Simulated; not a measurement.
# Au4In2Lu2Ge3LaCo, r2SCAN: a self-consistent calculation at fixed positions

Program: an electronic-structure code (development build), plane waves with its own PAW datasets. The cell is a stack of two films. It was generated, and needn't be a real material.

## Input

Lengths are in Å, energies in eV and positions fractional. Keys for the starting density, mixing and convergence are left out.

```yaml
crystal:
  lattice:
    - [4.549852, -0.043426, -0.000229]
    - [0.043426, -4.533221, 0.044955]
    - [-0.000619, -0.121607, 12.742841]
  atoms:
    - { symbol: Au, position: [0.763059, 0.09014, 0.064442] }
    - { symbol: Au, position: [0.273821, 0.605409, 0.381716] }
    - { symbol: Au, position: [0.274768, 0.602526, 0.076558] }
    - { symbol: Au, position: [0.761176, 0.098039, 0.380297] }
    - { symbol: In, position: [0.260159, 0.086323, 0.229398] }
    - { symbol: In, position: [0.740903, 0.607676, 0.530052] }
    - { symbol: Lu, position: [0.765677, 0.609753, 0.228323] }
    - { symbol: Lu, position: [0.270376, 0.131029, 0.53382] }
    - { symbol: Ge, position: [0.163372, 0.61379, 0.827396] }
    - { symbol: La, position: [0.659223, 0.098768, 0.782536] }
    - { symbol: Ge, position: [0.681196, 0.616814, 0.948656] }
    - { symbol: Ge, position: [0.163345, 0.121727, 0.947992] }
    - { symbol: Co, position: [0.171114, 0.623051, 0.661101] }
kpoints:
  mp_grid: { grid: [4, 4, 2], shift: [0.0, 0.5, 0.5] }
magnetization:
  spin_polarized: false
scf:
  occupations: { method: fermi_dirac }
  lower_state_search: "off"
hamiltonian:
  pseudopotentials: { kind: paw }
  xc: r2scan
basis:
  ecutwfc: 500
```

## Result

- Free energy: -117673.7611 eV per cell, -9051.8278 eV per atom (its zero depends on the PAW datasets)
- Energy extrapolated to zero smearing: -117673.6614 eV per cell
- Valence electrons: 222
- k-points at the start of the run: 16
- Spin: not polarised

Electrons near each atom are the smooth valence density's integral over a sphere (radii in Å: Au 1.40, In 1.40, Lu 1.40, Ge 1.40, La 1.40, Co 1.39). The spheres may overlap, only waves up to 11 Å⁻¹ are summed, and the values aren't ionic charges.

| Atom | Electrons |
|---|---|
| Au 1 | 18.02 |
| Au 2 | 17.97 |
| Au 3 | 18.00 |
| Au 4 | 17.96 |
| In 5 | 11.52 |
| In 6 | 11.58 |
| Lu 7 | 22.87 |
| Lu 8 | 22.88 |
| Ge 9 | 13.27 |
| La 10 | 8.23 |
| Ge 11 | 13.07 |
| Ge 12 | 13.11 |
| Co 13 | 16.77 |

Long-wave Fourier components of the smooth valence density, as its integral over the cell times exp(-iG·r), in electrons:

| h k l | d, Å | Re | Im |
|---|---|---|---|
| 0 0 1 | 12.741 | 0.53 | -24.9 |
| 0 0 2 | 6.370 | 20.6 | 0.12 |
| 1 0 0 | 4.549 | 6.52 | -16.5 |
| 0 1 0 | 4.532 | -14.3 | 14.5 |
| 0 1 1 | 4.296 | -4.39 | 4.34 |
| 1 0 -1 | 4.285 | -23.6 | 8.60 |
| 1 0 1 | 4.284 | 28.9 | 23.7 |
| 0 0 3 | 4.247 | 1.60 | 6.93 |
| 0 1 -1 | 4.244 | -3.46 | 9.42 |
| 0 1 2 | 3.727 | 22.2 | -16.4 |
| 1 0 -2 | 3.703 | 1.45 | -9.14 |
| 1 0 2 | 3.701 | -15.7 | -11.5 |
| 0 1 -2 | 3.659 | 14.8 | -24.7 |
| 1 1 0 | 3.242 | -2.61 | 8.39 |

This state isn't known to be the ground state.
